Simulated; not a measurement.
# Mn4O8H8, PBE +U: a self-consistent calculation at fixed positions

Program: an electronic-structure code (development build), plane waves with its own PAW datasets. The cell is a known structure type with other elements put in, at an estimated volume. It was generated, and needn't be a real material.

## Input

Lengths are in Å, energies in eV and positions fractional. Keys for the starting density, mixing and convergence are left out.

```yaml
crystal:
  lattice:
    - [4.85876458, 4.30923298, 0.0]
    - [4.85876458, -4.30923298, 0.0]
    - [0.0, 0.0, 2.95311776]
  atoms:
    - { symbol: Mn, position: [0.0, 0.0, 0.0], spin: 4.5 }
    - { symbol: Mn, position: [0.5, 0.5, 0.0], spin: 4.5 }
    - { symbol: Mn, position: [0.0, 0.5, 0.5], spin: 4.5 }
    - { symbol: Mn, position: [0.5, 0.0, 0.5], spin: 4.5 }
    - { symbol: O, position: [0.298, 0.055, 0.0] }
    - { symbol: O, position: [0.798, 0.555, 0.0] }
    - { symbol: O, position: [0.202, 0.445, 0.0] }
    - { symbol: O, position: [0.702, 0.945, 0.0] }
    - { symbol: O, position: [0.055, 0.798, 0.5] }
    - { symbol: O, position: [0.555, 0.298, 0.5] }
    - { symbol: O, position: [0.445, 0.702, 0.5] }
    - { symbol: O, position: [0.945, 0.202, 0.5] }
    - { symbol: H, position: [0.2817, 0.2402, 0.0] }
    - { symbol: H, position: [0.7817, 0.7402, 0.0] }
    - { symbol: H, position: [0.2183, 0.2598, 0.0] }
    - { symbol: H, position: [0.7183, 0.7598, 0.0] }
    - { symbol: H, position: [0.2402, 0.7817, 0.5] }
    - { symbol: H, position: [0.7402, 0.2817, 0.5] }
    - { symbol: H, position: [0.2598, 0.7183, 0.5] }
    - { symbol: H, position: [0.7598, 0.2183, 0.5] }
kpoints:
  mp_grid: { grid: [3, 3, 6], shift: [0.0, 0.0, 0.0] }
magnetization:
  spin_polarized: true
scf:
  occupations: { method: fermi_dirac }
hamiltonian:
  pseudopotentials: { kind: paw }
  xc: pbe
  hubbard: { projectors: atomic, sites: [{ species: Mn, l: d, u_eff: 2.01 }] }
basis:
  ecutwfc: 420
```

## Result

- Free energy: -20216.1901 eV per cell, -1010.8095 eV per atom (its zero depends on the PAW datasets)
- Energy extrapolated to zero smearing: -20216.1861 eV per cell
- Valence electrons: 116
- k-points at the start of the run: 28 (the crystal's symmetry wasn't imposed)
- Spin: collinear
- Total spin moment of the cell: about 0.0 μB

Electrons near each atom are the smooth valence density's integral over a sphere (radii in Å: Mn 1.40, O 0.95, H 0.66). The spheres may overlap, only waves up to 11 Å⁻¹ are summed, and the values aren't ionic charges. The spin moments are the program's own, from other spheres that don't overlap.

| Atom | Electrons | Spin moment, μB |
|---|---|---|
| Mn 1 | 15.29 | -3.79 |
| Mn 2 | 15.29 | -3.79 |
| Mn 3 | 15.29 | 3.79 |
| Mn 4 | 15.29 | 3.79 |
| O 5 | 5.85 | 0.02 |
| O 6 | 5.85 | 0.02 |
| O 7 | 5.85 | 0.02 |
| O 8 | 5.85 | 0.02 |
| O 9 | 5.85 | -0.02 |
| O 10 | 5.85 | -0.02 |
| O 11 | 5.85 | -0.02 |
| O 12 | 5.85 | -0.02 |
| H 13 | 1.29 | 0.00 |
| H 14 | 1.29 | 0.00 |
| H 15 | 1.29 | 0.00 |
| H 16 | 1.29 | 0.00 |
| H 17 | 1.29 | 0.00 |
| H 18 | 1.29 | 0.00 |
| H 19 | 1.29 | 0.00 |
| H 20 | 1.29 | 0.00 |

Long-wave Fourier components of the smooth valence density, as its integral over the cell times exp(-iG·r), in electrons:

| h k l | d, Å | Re | Im |
|---|---|---|---|
| 0 2 0 | 3.224 | 37.6 | 0.00 |
| 2 0 0 | 3.224 | 37.6 | 0.00 |
| 1 1 1 | 2.524 | 14.1 | 0.00 |
| 1 1 -1 | 2.524 | 14.1 | 0.00 |
| 1 -1 1 | 2.436 | 41.6 | 0.00 |
| 1 -1 -1 | 2.436 | 41.6 | 0.00 |
| 2 2 0 | 2.429 | 31.8 | 0.00 |
| 0 2 1 | 2.178 | 21.4 | 0.00 |
| 0 2 -1 | 2.178 | 21.4 | 0.00 |
| 2 0 1 | 2.178 | -21.4 | 0.00 |
| 2 0 -1 | 2.178 | -21.4 | 0.00 |
| 2 -2 0 | 2.155 | 8.98 | 0.00 |
| 1 3 0 | 2.116 | -25.1 | 0.00 |
| 3 1 0 | 2.116 | 25.1 | 0.00 |

This state isn't known to be the ground state.
